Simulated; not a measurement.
# ZnLa, PBE: a self-consistent calculation at fixed positions

Program: an electronic-structure code (development build), plane waves with its own PAW datasets. The cell is a known structure type with other elements put in, then strained and with its atoms displaced. It was generated, and needn't be a real material.

## Input

Lengths are in Å, energies in eV and positions fractional. Keys for the starting density, mixing and convergence are left out.

```yaml
crystal:
  lattice:
    - [3.62283, -0.00475, 0.007526]
    - [-0.00475, 3.640119, 0.026629]
    - [0.007526, 0.026629, 3.683472]
  atoms:
    - { symbol: Zn, position: [0.02588, 0.978719, 0.984277] }
    - { symbol: La, position: [0.50206, 0.499956, 0.496035] }
kpoints:
  mp_grid: { grid: [5, 5, 5], shift: [0.5, 0.0, 0.5] }
magnetization:
  spin_polarized: false
scf:
  occupations: { method: fermi_dirac }
  lower_state_search: "off"
hamiltonian:
  pseudopotentials: { kind: paw }
  xc: pbe
basis:
  ecutwfc: 420
```

## Result

- Free energy: -9569.6785 eV per cell, -4784.8392 eV per atom (its zero depends on the PAW datasets)
- Energy extrapolated to zero smearing: -9569.6421 eV per cell
- Valence electrons: 23
- k-points at the start of the run: 63
- Spin: not polarised

Electrons near each atom are the smooth valence density's integral over a sphere (radii in Å: Zn 1.40, La 1.40). The spheres may overlap, only waves up to 11 Å⁻¹ are summed, and the values aren't ionic charges.

| Atom | Electrons |
|---|---|
| Zn 1 | 11.25 |
| La 2 | 8.33 |

Long-wave Fourier components of the smooth valence density, as its integral over the cell times exp(-iG·r), in electrons:

| h k l | d, Å | Re | Im |
|---|---|---|---|
| 0 0 1 | 3.683 | 3.92 | 0.80 |
| 0 1 0 | 3.640 | 3.92 | 1.25 |
| 1 0 0 | 3.623 | 3.90 | -1.45 |
| 0 1 1 | 2.608 | 10.5 | 1.86 |
| 1 0 1 | 2.588 | 10.6 | -0.46 |
| 1 0 -1 | 2.577 | 10.3 | -2.10 |
| 1 -1 0 | 2.571 | 10.2 | -2.28 |
| 0 1 -1 | 2.570 | 10.6 | 0.20 |
| 1 1 0 | 2.564 | 10.5 | -0.26 |
| 1 1 1 | 2.118 | 4.80 | 0.44 |
| 1 -1 -1 | 2.115 | 4.31 | -2.48 |
| 1 -1 1 | 2.101 | 4.70 | -1.31 |
| 1 1 -1 | 2.092 | 4.78 | -0.77 |
| 0 0 2 | 1.842 | 6.80 | 1.21 |

This state isn't known to be the ground state.
